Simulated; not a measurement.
# Sb2Au2Na4, a composed functional: a self-consistent calculation at fixed positions

Program: an electronic-structure code (development build), plane waves with its own PAW datasets. The cell is a slab in vacuum. It was generated, and needn't be a real material.

## Input

Lengths are in Å, energies in eV and positions fractional. Keys for the starting density, mixing and convergence are left out.

```yaml
crystal:
  lattice:
    - [6.027918, 0.0, 0.0]
    - [1.193857, -5.705009, 0.0]
    - [0.0, 0.0, 21.45878085]
  atoms:
    - { symbol: Sb, position: [0.804916, 0.211757, 0.4028371] }
    - { symbol: Sb, position: [0.219645, 0.735132, 0.52917194] }
    - { symbol: Au, position: [0.511561, 0.478268, 0.46716401] }
    - { symbol: Au, position: [0.522836, 0.514005, 0.60389176] }
    - { symbol: Na, position: [0.998708, 0.680913, 0.39610824] }
    - { symbol: Na, position: [0.046787, 0.308238, 0.53479594] }
    - { symbol: Na, position: [0.640263, 0.948374, 0.52470136] }
    - { symbol: Na, position: [0.358878, 0.023718, 0.39822169] }
kpoints:
  mp_grid: { grid: [3, 3, 1], shift: [0.0, 0.0, 0.0] }
magnetization:
  spin_polarized: false
scf:
  occupations: { method: methfessel_paxton, width: 0.0133 }
  lower_state_search: "off"
hamiltonian:
  pseudopotentials: { kind: paw }
  xc: { exchange: r2scan, correlation: pbe }
efield:
  axis: 3
  dipole_correction: true
  amplitude: -0.175
basis:
  ecutwfc: 500
```

## Result

- Free energy: -45276.2071 eV per cell, -5659.5259 eV per atom (its zero depends on the PAW datasets)
- Energy extrapolated to zero smearing: -45276.2071 eV per cell
- Valence electrons: 104
- k-points at the start of the run: 5
- Spin: not polarised

Electrons near each atom are the smooth valence density's integral over a sphere (radii in Å: Sb 1.40, Au 1.40, Na 1.40). The spheres may overlap, only waves up to 11 Å⁻¹ are summed, and the values aren't ionic charges.

| Atom | Electrons |
|---|---|
| Sb 1 | 13.20 |
| Sb 2 | 13.30 |
| Au 3 | 18.04 |
| Au 4 | 17.82 |
| Na 5 | 8.22 |
| Na 6 | 8.24 |
| Na 7 | 8.23 |
| Na 8 | 8.20 |

Long-wave Fourier components of the smooth valence density, as its integral over the cell times exp(-iG·r), in electrons:

| h k l | d, Å | Re | Im |
|---|---|---|---|
| 0 0 1 | 21.459 | -91.8 | -5.59 |
| 0 0 2 | 10.729 | 60.7 | 8.39 |
| 0 0 3 | 7.153 | -23.8 | -6.88 |
| 1 0 0 | 5.900 | -20.7 | 0.96 |
| 0 1 0 | 5.705 | -21.7 | 0.48 |
| 1 0 1 | 5.689 | 22.5 | -9.17 |
| 1 0 -1 | 5.689 | 14.2 | 10.0 |
| 0 1 1 | 5.513 | 13.1 | -11.8 |
| 0 1 -1 | 5.513 | 25.2 | 9.41 |
| 0 0 4 | 5.365 | -5.10 | 1.32 |
| 1 0 2 | 5.170 | -19.6 | 9.46 |
| 1 0 -2 | 5.170 | -5.28 | -17.0 |
| 0 1 2 | 5.037 | -2.75 | 18.3 |
| 0 1 -2 | 5.037 | -22.7 | -12.3 |

This state isn't known to be the ground state.
